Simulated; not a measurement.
# Ge4Zr2, BLYP with spin-orbit coupling: a self-consistent calculation at fixed positions

Program: an electronic-structure code (development build), plane waves with its own PAW datasets. The cell matches entry 2310672 of the Crystallography Open Database, at 1.003 times its volume per atom.

## Input

Lengths are in Å, energies in eV and positions fractional. Keys for the starting density, mixing and convergence are left out.

```yaml
crystal:
  lattice:
    - [3.793095, 0.0, 0.0]
    - [1.896547, -7.494998, 0.0]
    - [0.0, 0.0, -3.764366]
  atoms:
    - { symbol: Ge, position: [0.75, 0.5, 0.75] }
    - { symbol: Ge, position: [0.25, 0.5, 0.25] }
    - { symbol: Zr, position: [0.106, 0.788, 0.75] }
    - { symbol: Zr, position: [0.894, 0.212, 0.25] }
    - { symbol: Ge, position: [0.441, 0.118, 0.75] }
    - { symbol: Ge, position: [0.559, 0.882, 0.25] }
kpoints:
  mp_grid: { grid: [5, 3, 5], shift: [0.0, 0.0, 0.0] }
magnetization:
  noncollinear: true
  spin_orbit: true
scf:
  occupations: { method: fermi_dirac }
hamiltonian:
  pseudopotentials: { kind: paw_fr }
  xc: blyp
basis:
  ecutwfc: 420
```

## Result

- Free energy: -25618.2888 eV per cell, -4269.7148 eV per atom (its zero depends on the PAW datasets)
- Energy extrapolated to zero smearing: -25618.2608 eV per cell
- Valence electrons: 80
- k-points at the start of the run: 24
- Spin: spinor wavefunctions, with every site's spin moment under 0.01 μB

Electrons near each atom are the smooth valence density's integral over a sphere (radii in Å: Ge 1.40, Zr 1.40). The spheres may overlap, only waves up to 11 Å⁻¹ are summed, and the values aren't ionic charges.

| Atom | Electrons |
|---|---|
| Ge 1 | 13.16 |
| Ge 2 | 13.16 |
| Zr 3 | 10.17 |
| Zr 4 | 10.17 |
| Ge 5 | 13.25 |
| Ge 6 | 13.25 |

Long-wave Fourier components of the smooth valence density, as its integral over the cell times exp(-iG·r), in electrons:

| h k l | d, Å | Re | Im |
|---|---|---|---|
| 0 1 0 | 7.495 | -1.88 | 0.00 |
| 0 2 0 | 3.748 | 10.3 | 0.00 |
| 1 0 0 | 3.677 | -8.54 | 0.00 |
| 1 1 0 | 3.677 | -8.54 | 0.00 |
| 0 1 1 | 3.364 | 0.92 | 0.00 |
| 0 1 -1 | 3.364 | -0.92 | 0.00 |
| 1 2 0 | 3.021 | -13.6 | 0.00 |
| 1 -1 0 | 3.021 | -13.6 | 0.00 |
| 0 2 1 | 2.656 | 13.4 | 0.00 |
| 0 2 -1 | 2.656 | -13.4 | 0.00 |
| 1 0 1 | 2.630 | -5.29 | 0.00 |
| 1 0 -1 | 2.630 | 5.29 | 0.00 |
| 1 1 1 | 2.630 | 5.29 | 0.00 |
| 1 1 -1 | 2.630 | -5.29 | 0.00 |

This state isn't known to be the ground state.
